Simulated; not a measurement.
# Fe, r2SCAN: a self-consistent calculation at fixed positions

Program: an electronic-structure code (development build), plane waves with its own PAW datasets. The cell is a known structure type with other elements put in, then strained and with its atoms displaced. It was generated, and needn't be a real material.

## Input

Lengths are in Å, energies in eV and positions fractional. Keys for the starting density, mixing and convergence are left out.

```yaml
crystal:
  lattice:
    - [-1.482607, 1.467745, 1.470015]
    - [1.485513, -1.495711, 1.500887]
    - [1.464101, 1.477205, -1.497981]
  atoms:
    - { symbol: Fe, position: [0.916721, 0.929641, 0.983731] }
kpoints:
  mp_grid: { grid: [8, 8, 8], shift: [0.5, 0.0, 0.0] }
magnetization:
  spin_polarized: true
scf:
  occupations: { method: cold, width: 0.0503 }
hamiltonian:
  pseudopotentials: { kind: paw }
  xc: r2scan
basis:
  ecutwfc: 500
```

## Result

- Free energy: -4485.8378 eV per cell, -4485.8378 eV per atom (its zero depends on the PAW datasets)
- Energy extrapolated to zero smearing: -4485.8379 eV per cell
- Valence electrons: 16
- k-points at the start of the run: 256
- Spin: collinear
- Total spin moment of the cell: about 2.8 μB

Electrons near each atom are the smooth valence density's integral over a sphere (radii in Å: Fe 1.40). The spheres may overlap, only waves up to 11 Å⁻¹ are summed, and the values aren't ionic charges. The spin moments are the program's own, from other spheres that don't overlap.

| Atom | Electrons | Spin moment, μB |
|---|---|---|
| Fe 1 | 15.69 | 2.94 |

Long-wave Fourier components of the smooth valence density, as the integral over the cell of the density times exp(-iG·r), in electrons:

| h k l | d, Å | Re | Im |
|---|---|---|---|
| 0 1 -1 | 2.111 | 8.28 | 2.93 |
| 1 -1 0 | 2.097 | 8.70 | 0.71 |
| 0 1 0 | 2.095 | 7.88 | 3.73 |
| 1 0 -1 | 2.091 | 7.95 | 3.56 |
| 1 0 0 | 2.072 | 7.47 | 4.31 |
| 0 0 1 | 2.071 | 8.58 | 0.88 |
| 1 1 -1 | 1.485 | 3.82 | 4.46 |
| 1 -1 -1 | 1.475 | 5.81 | -0.12 |
| 1 -1 1 | 1.472 | 5.70 | 1.06 |
| 0 2 -1 | 1.220 | 2.95 | 2.93 |
| 1 -2 1 | 1.217 | 3.99 | -1.06 |
| 1 -2 0 | 1.215 | 3.85 | -1.45 |
| 1 1 -2 | 1.214 | 2.98 | 2.83 |
| 0 1 -2 | 1.206 | 3.94 | 0.95 |

This state isn't known to be the ground state.
